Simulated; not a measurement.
# Si2O10Sc2Fe2, r2SCAN: a self-consistent calculation at fixed positions

Program: an electronic-structure code (development build), plane waves with its own PAW datasets. The cell is a stack of two films. It was generated, and needn't be a real material.

## Input

Lengths are in Å, energies in eV and positions fractional. Keys for the starting density, mixing and convergence are left out.

```yaml
crystal:
  lattice:
    - [5.031376, 0.00276, 0.087983]
    - [2.518179, 4.642249, 0.079086]
    - [0.148249, 0.065475, 8.74772]
  atoms:
    - { symbol: Si, position: [0.591114, 0.786622, 0.366545] }
    - { symbol: Si, position: [0.235705, 0.470491, 0.259792] }
    - { symbol: O, position: [0.416406, 0.615157, 0.307939] }
    - { symbol: O, position: [0.278003, 0.43394, 0.077689] }
    - { symbol: O, position: [0.407741, 0.151474, 0.302626] }
    - { symbol: O, position: [0.935303, 0.632434, 0.317564] }
    - { symbol: Sc, position: [0.619451, 0.603186, 0.922069] }
    - { symbol: Sc, position: [0.930722, 0.963369, 0.663944] }
    - { symbol: Fe, position: [0.317314, 0.183303, 0.821163] }
    - { symbol: Fe, position: [0.65365, 0.546624, 0.54706] }
    - { symbol: O, position: [0.207311, 0.705431, 0.50607] }
    - { symbol: O, position: [0.144588, 0.907898, 0.873561] }
    - { symbol: O, position: [0.659516, 0.794084, 0.715117] }
    - { symbol: O, position: [0.60438, 0.332009, 0.751573] }
    - { symbol: O, position: [0.090454, 0.263639, 0.621531] }
    - { symbol: O, position: [0.062623, 0.422981, 0.991306] }
kpoints:
  mp_grid: { grid: [4, 4, 2], shift: [0.5, 0.0, 0.0] }
magnetization:
  spin_polarized: false
scf:
  occupations: { method: fermi_dirac }
  lower_state_search: "off"
hamiltonian:
  pseudopotentials: { kind: paw }
  xc: r2scan
basis:
  ecutwfc: 500
```

## Result

- Free energy: -20214.5576 eV per cell, -1263.4098 eV per atom (its zero depends on the PAW datasets)
- Energy extrapolated to zero smearing: -20214.4192 eV per cell
- Valence electrons: 122
- k-points at the start of the run: 16
- Spin: not polarised

Electrons near each atom are the smooth valence density's integral over a sphere (radii in Å: Si 1.40, O 0.95, Sc 1.40, Fe 1.40). The spheres may overlap, only waves up to 11 Å⁻¹ are summed, and the values aren't ionic charges.

| Atom | Electrons |
|---|---|
| Si 1 | 6.49 |
| Si 2 | 9.52 |
| O 3 | 6.11 |
| O 4 | 6.03 |
| O 5 | 5.99 |
| O 6 | 6.21 |
| Sc 7 | 9.64 |
| Sc 8 | 10.28 |
| Fe 9 | 15.79 |
| Fe 10 | 16.09 |
| O 11 | 5.66 |
| O 12 | 5.63 |
| O 13 | 5.73 |
| O 14 | 5.73 |
| O 15 | 5.57 |
| O 16 | 5.88 |

Long-wave Fourier components of the smooth valence density, as its integral over the cell times exp(-iG·r), in electrons:

| h k l | d, Å | Re | Im |
|---|---|---|---|
| 0 0 1 | 8.743 | -9.52 | 27.1 |
| 0 1 0 | 4.641 | -20.1 | 2.04 |
| 1 1 0 | 4.423 | -8.16 | -10.1 |
| 1 0 0 | 4.420 | -11.2 | -8.52 |
| 0 0 2 | 4.372 | -7.06 | 9.23 |
| 0 1 1 | 4.125 | 12.3 | 0.85 |
| 0 1 -1 | 4.074 | -6.98 | -26.4 |
| 1 1 1 | 4.008 | 0.17 | 8.31 |
| 1 0 1 | 3.982 | -5.92 | -14.4 |
| 1 0 -1 | 3.909 | 7.06 | -15.3 |
| 1 1 -1 | 3.889 | -24.1 | 3.26 |
| 0 1 2 | 3.206 | -22.6 | 14.7 |
| 1 1 2 | 3.169 | 12.7 | -23.3 |
| 0 1 -2 | 3.158 | -19.7 | 7.06 |

This state isn't known to be the ground state.
